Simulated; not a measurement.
# Ag2F8Au2, LDA: a self-consistent calculation at fixed positions

Program: an electronic-structure code (development build), plane waves with its own PAW datasets. The cell is strained, with displaced atoms. It was generated, and needn't be a real material.

## Input

Lengths are in Å, energies in eV and positions fractional. Keys for the starting density, mixing and convergence are left out.

```yaml
crystal:
  lattice:
    - [-0.007754, 5.698085, -0.045022]
    - [5.800975, -0.007754, 0.057394]
    - [2.843009, 2.887212, -5.31914]
  atoms:
    - { symbol: Ag, position: [0.236699, 0.252922, 0.506132] }
    - { symbol: Ag, position: [0.723051, 0.773515, 0.508586] }
    - { symbol: F, position: [0.54449, 0.034787, 0.239427] }
    - { symbol: F, position: [0.05785, 0.198573, 0.259949] }
    - { symbol: F, position: [0.199025, 0.736138, 0.231351] }
    - { symbol: F, position: [0.707827, 0.522517, 0.243084] }
    - { symbol: F, position: [0.936359, 0.78841, 0.76173] }
    - { symbol: F, position: [0.457907, 0.930838, 0.768674] }
    - { symbol: F, position: [0.25354, 0.453188, 0.782647] }
    - { symbol: F, position: [0.800195, 0.310302, 0.741303] }
    - { symbol: Au, position: [0.512249, 0.961581, 0.009677] }
    - { symbol: Au, position: [0.992092, 0.510406, 0.019854] }
kpoints:
  mp_grid: { grid: [4, 4, 4], shift: [0.5, 0.5, 0.5] }
magnetization:
  spin_polarized: false
scf:
  occupations: { method: gaussian, width: 0.02 }
  lower_state_search: "off"
hamiltonian:
  pseudopotentials: { kind: paw }
  xc: lda
basis:
  ecutwfc: 420
```

## Result

- Free energy: -46983.3455 eV per cell, -3915.2788 eV per atom (its zero depends on the PAW datasets)
- Energy extrapolated to zero smearing: -46983.3455 eV per cell
- Valence electrons: 132
- k-points at the start of the run: 32
- Spin: not polarised

Electrons near each atom are the smooth valence density's integral over a sphere (radii in Å: Ag 1.40, F 0.96, Au 1.40). The spheres may overlap, only waves up to 11 Å⁻¹ are summed, and the values aren't ionic charges.

| Atom | Electrons |
|---|---|
| Ag 1 | 17.74 |
| Ag 2 | 17.77 |
| F 3 | 6.73 |
| F 4 | 6.62 |
| F 5 | 6.77 |
| F 6 | 6.92 |
| F 7 | 6.64 |
| F 8 | 6.74 |
| F 9 | 6.78 |
| F 10 | 6.60 |
| Au 11 | 18.77 |
| Au 12 | 19.07 |

Long-wave Fourier components of the smooth valence density, as the integral over the cell of the density times exp(-iG·r), in electrons:

| h k l | d, Å | Re | Im |
|---|---|---|---|
| 0 0 1 | 5.324 | 1.99 | -1.46 |
| 0 1 0 | 5.137 | 1.86 | 5.44 |
| 1 0 1 | 5.057 | -0.85 | 0.65 |
| 0 1 1 | 5.051 | -3.99 | 5.28 |
| 1 0 0 | 4.991 | 0.42 | 1.88 |
| 1 -1 0 | 4.069 | -10.7 | 8.61 |
| 1 1 1 | 4.060 | -9.79 | -0.78 |
| 1 -1 1 | 3.273 | -54.0 | -0.24 |
| 1 1 0 | 3.232 | -52.5 | -5.51 |
| 1 1 2 | 3.224 | -50.3 | 4.05 |
| 1 -1 -1 | 3.195 | -46.6 | -5.38 |
| 0 1 -1 | 3.055 | -1.20 | 6.52 |
| 1 0 2 | 3.034 | 0.24 | -0.36 |
| 0 1 2 | 3.001 | 2.63 | 3.47 |

This state isn't known to be the ground state.
